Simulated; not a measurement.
# EuIrSn4Si2, r2SCAN: a self-consistent calculation at fixed positions

Program: an electronic-structure code (development build), plane waves with its own PAW datasets. The cell is a known structure type with other elements put in, at an estimated volume. It was generated, and needn't be a real material.

## Input

Lengths are in Å, energies in eV and positions fractional. Keys for the starting density, mixing and convergence are left out.

```yaml
crystal:
  lattice:
    - [4.63131026, 0.0, 0.0]
    - [0.0, 4.63131026, 0.0]
    - [0.0, 0.0, 9.13121191]
  atoms:
    - { symbol: Eu, position: [0.0, 0.0, 0.5] }
    - { symbol: Ir, position: [0.0, 0.0, 0.0] }
    - { symbol: Sn, position: [0.0, 0.5, 0.167] }
    - { symbol: Sn, position: [0.5, 0.0, 0.167] }
    - { symbol: Sn, position: [0.0, 0.5, 0.833] }
    - { symbol: Sn, position: [0.5, 0.0, 0.833] }
    - { symbol: Si, position: [0.5, 0.5, 0.3578] }
    - { symbol: Si, position: [0.5, 0.5, 0.6422] }
kpoints:
  mp_grid: { grid: [4, 4, 2], shift: [0.5, 0.5, 0.5] }
magnetization:
  spin_polarized: false
scf:
  occupations: { method: fermi_dirac }
  lower_state_search: standard
hamiltonian:
  pseudopotentials: { kind: paw }
  xc: r2scan
basis:
  ecutwfc: 500
```

## Result

- Free energy: -46154.6074 eV per cell, -5769.3259 eV per atom (its zero depends on the PAW datasets)
- Energy extrapolated to zero smearing: -46154.4818 eV per cell
- Valence electrons: 98
- k-points at the start of the run: 16 (the crystal's symmetry wasn't imposed)
- Spin: not polarised

Electrons near each atom are the smooth valence density's integral over a sphere (radii in Å: Eu 1.40, Ir 1.40, Sn 1.40, Si 1.40). The spheres may overlap, only waves up to 11 Å⁻¹ are summed, and the values aren't ionic charges.

| Atom | Electrons |
|---|---|
| Eu 1 | 14.64 |
| Ir 2 | 16.09 |
| Sn 3 | 12.28 |
| Sn 4 | 12.28 |
| Sn 5 | 12.28 |
| Sn 6 | 12.28 |
| Si 7 | 3.13 |
| Si 8 | 3.13 |

Long-wave Fourier components of the smooth valence density, as its integral over the cell times exp(-iG·r), in electrons:

| h k l | d, Å | Re | Im |
|---|---|---|---|
| 0 0 1 | 9.131 | 21.9 | 0.00 |
| 0 1 0 | 4.631 | 21.5 | 0.00 |
| 1 0 0 | 4.631 | 21.5 | 0.00 |
| 0 0 2 | 4.566 | 3.54 | 0.00 |
| 0 1 1 | 4.130 | 3.38 | 0.00 |
| 0 1 -1 | 4.130 | 3.38 | 0.00 |
| 1 0 1 | 4.130 | 3.38 | 0.00 |
| 1 0 -1 | 4.130 | 3.39 | 0.00 |
| 1 1 0 | 3.275 | -11.3 | 0.00 |
| 1 -1 0 | 3.275 | -11.3 | 0.00 |
| 0 1 2 | 3.251 | 21.7 | 0.00 |
| 0 1 -2 | 3.251 | 21.7 | 0.00 |
| 1 0 2 | 3.251 | 21.7 | 0.00 |
| 1 0 -2 | 3.251 | 21.7 | 0.00 |

This state isn't known to be the ground state.
